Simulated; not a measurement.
# O4Sr2Co2, PBE +U: a self-consistent calculation at fixed positions

Program: an electronic-structure code (development build), plane waves with its own PAW datasets. The cell is a known structure type with other elements put in, then strained and with its atoms displaced. It was generated, and needn't be a real material.

## Input

Lengths are in Å, energies in eV and positions fractional. Keys for the starting density, mixing and convergence are left out.

```yaml
crystal:
  lattice:
    - [3.614021, 0.011329, -0.004882]
    - [0.011329, 3.661253, 0.03004]
    - [-0.010131, 0.062334, 7.620486]
  atoms:
    - { symbol: O, position: [0.723629, 0.228851, 0.9974] }
    - { symbol: O, position: [0.287671, 0.75505, 0.005027] }
    - { symbol: Sr, position: [0.286019, 0.263646, 0.661911] }
    - { symbol: Sr, position: [0.76037, 0.715241, 0.331052] }
    - { symbol: Co, position: [0.26272, 0.291482, 0.071712] }
    - { symbol: Co, position: [0.752981, 0.714912, 0.911952] }
    - { symbol: O, position: [0.224067, 0.245775, 0.33349] }
    - { symbol: O, position: [0.747239, 0.735135, 0.681686] }
kpoints:
  mp_grid: { grid: [5, 5, 3], shift: [0.0, 0.5, 0.0] }
magnetization:
  spin_polarized: true
  magnetic_field: 2.78
scf:
  occupations: { method: fermi_dirac }
hamiltonian:
  pseudopotentials: { kind: paw }
  xc: pbe
  hubbard:
    projectors: all-electron-ortho-atomic
    sites: [{ species: Co, l: d, u_eff: 1.14 }]
basis:
  ecutwfc: 420
```

## Result

- Free energy: -19610.7084 eV per cell, -2451.3386 eV per atom (its zero depends on the PAW datasets)
- Energy extrapolated to zero smearing: -19610.6734 eV per cell
- Valence electrons: 78
- k-points at the start of the run: 38
- Spin: collinear
- Total spin moment of the cell: about 3.9 μB

Electrons near each atom are the smooth valence density's integral over a sphere (radii in Å: O 0.95, Sr 1.40, Co 1.39). The spheres may overlap, only waves up to 11 Å⁻¹ are summed, and the values aren't ionic charges. The spin moments are the program's own, from other spheres that don't overlap.

| Atom | Electrons | Spin moment, μB |
|---|---|---|
| O 1 | 5.80 | 0.12 |
| O 2 | 5.81 | 0.12 |
| Sr 3 | 8.19 | 0.00 |
| Sr 4 | 8.17 | 0.00 |
| Co 5 | 17.93 | 0.95 |
| Co 6 | 17.95 | 1.99 |
| O 7 | 5.66 | 0.05 |
| O 8 | 5.75 | 0.09 |

Long-wave Fourier components of the smooth valence density, as its integral over the cell times exp(-iG·r), in electrons:

| h k l | d, Å | Re | Im |
|---|---|---|---|
| 0 0 1 | 7.620 | 25.6 | 1.38 |
| 0 0 2 | 3.810 | 13.2 | 1.70 |
| 0 1 0 | 3.661 | -7.78 | -0.05 |
| 1 0 0 | 3.614 | -2.98 | 0.24 |
| 0 1 1 | 3.321 | -15.6 | 0.23 |
| 0 1 -1 | 3.279 | 7.95 | 0.08 |
| 1 0 -1 | 3.269 | 9.98 | 1.35 |
| 1 0 1 | 3.262 | -15.0 | -1.47 |
| 0 1 2 | 2.662 | -20.4 | -2.74 |
| 1 0 -2 | 2.626 | 17.9 | -5.59 |
| 1 0 2 | 2.618 | -22.0 | -0.34 |
| 0 1 -2 | 2.618 | 17.1 | -2.85 |
| 1 1 0 | 2.580 | -29.9 | 1.06 |
| 1 -1 0 | 2.564 | 30.1 | -1.28 |

This state isn't known to be the ground state.
